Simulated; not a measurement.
# Ba12N8In8, r2SCAN: a self-consistent calculation at fixed positions

Program: an electronic-structure code (development build), plane waves with its own PAW datasets. The cell is a slab in vacuum. It was generated, and needn't be a real material.

## Input

Lengths are in Å, energies in eV and positions fractional. Keys for the starting density, mixing and convergence are left out.

```yaml
crystal:
  lattice:
    - [4.062147, 0.0, 0.0]
    - [-0.046671, -10.25552, 0.0]
    - [0.0, 0.0, 33.36483928]
  atoms:
    - { symbol: Ba, position: [0.773103, 0.973826, 0.37213409] }
    - { symbol: Ba, position: [0.791661, 0.603404, 0.63674644] }
    - { symbol: Ba, position: [0.254477, 0.649603, 0.35338869] }
    - { symbol: Ba, position: [0.30243, 0.272087, 0.62515706] }
    - { symbol: "N", position: [0.789922, 0.467399, 0.3862611] }
    - { symbol: "N", position: [0.775804, 0.095597, 0.64931017] }
    - { symbol: "N", position: [0.296643, 0.161791, 0.34517155] }
    - { symbol: "N", position: [0.335997, 0.782233, 0.61055632] }
    - { symbol: "N", position: [0.763801, 0.749275, 0.41084418] }
    - { symbol: "N", position: [0.810482, 0.377911, 0.67494516] }
    - { symbol: "N", position: [0.260074, 0.874367, 0.31393997] }
    - { symbol: "N", position: [0.299752, 0.505701, 0.57940459] }
    - { symbol: In, position: [0.776725, 0.56852, 0.42818832] }
    - { symbol: In, position: [0.78876, 0.218199, 0.69514634] }
    - { symbol: In, position: [0.283187, 0.072058, 0.29203809] }
    - { symbol: In, position: [0.311941, 0.685341, 0.56652989] }
    - { symbol: In, position: [0.828743, 0.095927, 0.47542267] }
    - { symbol: In, position: [0.838748, 0.745645, 0.74524079] }
    - { symbol: In, position: [0.256111, 0.526645, 0.25475921] }
    - { symbol: In, position: [0.278817, 0.16966, 0.51694833] }
    - { symbol: Ba, position: [0.740957, 0.810955, 0.26086256] }
    - { symbol: Ba, position: [0.784315, 0.435456, 0.53192837] }
    - { symbol: Ba, position: [0.243936, 0.825152, 0.4660899] }
    - { symbol: Ba, position: [0.26287, 0.441656, 0.73404223] }
    - { symbol: Ba, position: [0.764799, 0.33909, 0.31188761] }
    - { symbol: Ba, position: [0.768882, 0.945822, 0.57767701] }
    - { symbol: Ba, position: [0.225774, 0.286343, 0.41280748] }
    - { symbol: Ba, position: [0.301815, 0.916358, 0.68190232] }
kpoints:
  mp_grid: { grid: [5, 2, 1], shift: [0.5, 0.0, 0.0] }
magnetization:
  spin_polarized: false
scf:
  occupations: { method: fermi_dirac }
  lower_state_search: "off"
hamiltonian:
  pseudopotentials: { kind: paw }
  xc: r2scan
efield:
  axis: 3
  dipole_correction: true
basis:
  ecutwfc: 500
```

## Result

- Free energy: -119549.7418 eV per cell, -4269.6336 eV per atom (its zero depends on the PAW datasets)
- Energy extrapolated to zero smearing: -119549.3750 eV per cell
- Valence electrons: 264
- k-points at the start of the run: 6
- Spin: not polarised

Electrons near each atom are the smooth valence density's integral over a sphere (radii in Å: Ba 1.40, N 1.02, In 1.40). The spheres may overlap, only waves up to 11 Å⁻¹ are summed, and the values aren't ionic charges.

| Atom | Electrons |
|---|---|
| Ba 1 | 7.41 |
| Ba 2 | 7.45 |
| Ba 3 | 7.43 |
| Ba 4 | 7.45 |
| N 5 | 4.98 |
| N 6 | 4.76 |
| N 7 | 4.76 |
| N 8 | 4.98 |
| N 9 | 4.80 |
| N 10 | 4.99 |
| N 11 | 4.70 |
| N 12 | 4.87 |
| In 13 | 12.45 |
| In 14 | 12.36 |
| In 15 | 11.76 |
| In 16 | 12.50 |
| In 17 | 11.77 |
| In 18 | 11.37 |
| In 19 | 11.40 |
| In 20 | 11.73 |
| Ba 21 | 7.39 |
| Ba 22 | 7.43 |
| Ba 23 | 7.40 |
| Ba 24 | 7.38 |
| Ba 25 | 7.41 |
| Ba 26 | 7.41 |
| Ba 27 | 7.44 |
| Ba 28 | 7.39 |

Long-wave Fourier components of the smooth valence density, as its integral over the cell times exp(-iG·r), in electrons:

| h k l | d, Å | Re | Im |
|---|---|---|---|
| 0 0 1 | 33.365 | -156 | -3.23 |
| 0 0 2 | 16.682 | -17.5 | -0.75 |
| 0 0 3 | 11.122 | 52.4 | 4.83 |
| 0 1 0 | 10.255 | -5.55 | 3.47 |
| 0 1 1 | 9.803 | 1.98 | -1.02 |
| 0 1 -1 | 9.803 | -4.02 | 7.45 |
| 0 1 2 | 8.737 | 3.14 | -1.87 |
| 0 1 -2 | 8.737 | 7.81 | -8.72 |
| 0 0 4 | 8.341 | 11.1 | -0.97 |
| 0 1 3 | 7.539 | -3.08 | -3.08 |
| 0 1 -3 | 7.539 | 5.17 | -8.11 |
| 0 0 5 | 6.673 | -22.8 | -4.41 |
| 0 1 4 | 6.471 | 15.8 | -7.07 |
| 0 1 -4 | 6.471 | -5.34 | 2.43 |

This state isn't known to be the ground state.
